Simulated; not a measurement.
# Si, r2SCAN: a self-consistent calculation at fixed positions

Program: an electronic-structure code (development build), plane waves with its own PAW datasets. The system is an isolated atom, molecule or cluster in a periodic box.

## Input

Lengths are in Å, energies in eV and positions fractional. Keys for the starting density, mixing and convergence are left out.

```yaml
crystal:
  lattice:
    - [9.02783, 0.0, 0.0]
    - [0.0, 9.02783, 0.0]
    - [0.0, 0.0, 9.02783]
  atoms:
    - { symbol: Si, position: [0.5, 0.5, 0.5], spin: 2.0 }
kpoints:
  mp_grid: { grid: [1, 1, 1], shift: [0.0, 0.0, 0.0] }
magnetization:
  spin_polarized: true
scf:
  occupations: { method: fermi_dirac }
hamiltonian:
  pseudopotentials: { kind: paw }
  xc: r2scan
basis:
  ecutwfc: 500
```

## Result

- Free energy: -634.4005 eV per cell, -634.4005 eV per atom (its zero depends on the PAW datasets)
- Energy extrapolated to zero smearing: -634.3862 eV per cell
- Valence electrons: 4
- k-points at the start of the run: 1 (the crystal's symmetry wasn't imposed)
- Spin: collinear
- Total spin moment of the cell: about 2.0 μB

Electrons near each atom are the smooth valence density's integral over a sphere (radii in Å: Si 1.40). The spheres may overlap, only waves up to 11 Å⁻¹ are summed, and the values aren't ionic charges. The spin moments are the program's own, from other spheres that don't overlap.

| Atom | Electrons | Spin moment, μB |
|---|---|---|
| Si 1 | 2.56 | 2.00 |

Long-wave Fourier components of the smooth valence density, as its integral over the cell times exp(-iG·r), in electrons:

| h k l | d, Å | Re | Im |
|---|---|---|---|
| 0 0 1 | 9.028 | -3.41 | 0.00 |
| 0 1 0 | 9.028 | -3.41 | 0.00 |
| 1 0 0 | 9.028 | -3.41 | 0.00 |
| 0 1 1 | 6.384 | 2.80 | 0.00 |
| 0 1 -1 | 6.384 | 3.02 | 0.00 |
| 1 0 1 | 6.384 | 2.80 | 0.00 |
| 1 0 -1 | 6.384 | 3.02 | 0.00 |
| 1 1 0 | 6.384 | 3.02 | 0.00 |
| 1 -1 0 | 6.384 | 2.80 | 0.00 |
| 1 1 1 | 5.212 | -2.40 | 0.00 |
| 1 1 -1 | 5.212 | -2.77 | 0.00 |
| 1 -1 1 | 5.212 | -2.40 | 0.00 |
| 1 -1 -1 | 5.212 | -2.40 | 0.00 |
| 0 0 2 | 4.514 | 2.13 | 0.00 |

This state isn't known to be the ground state.
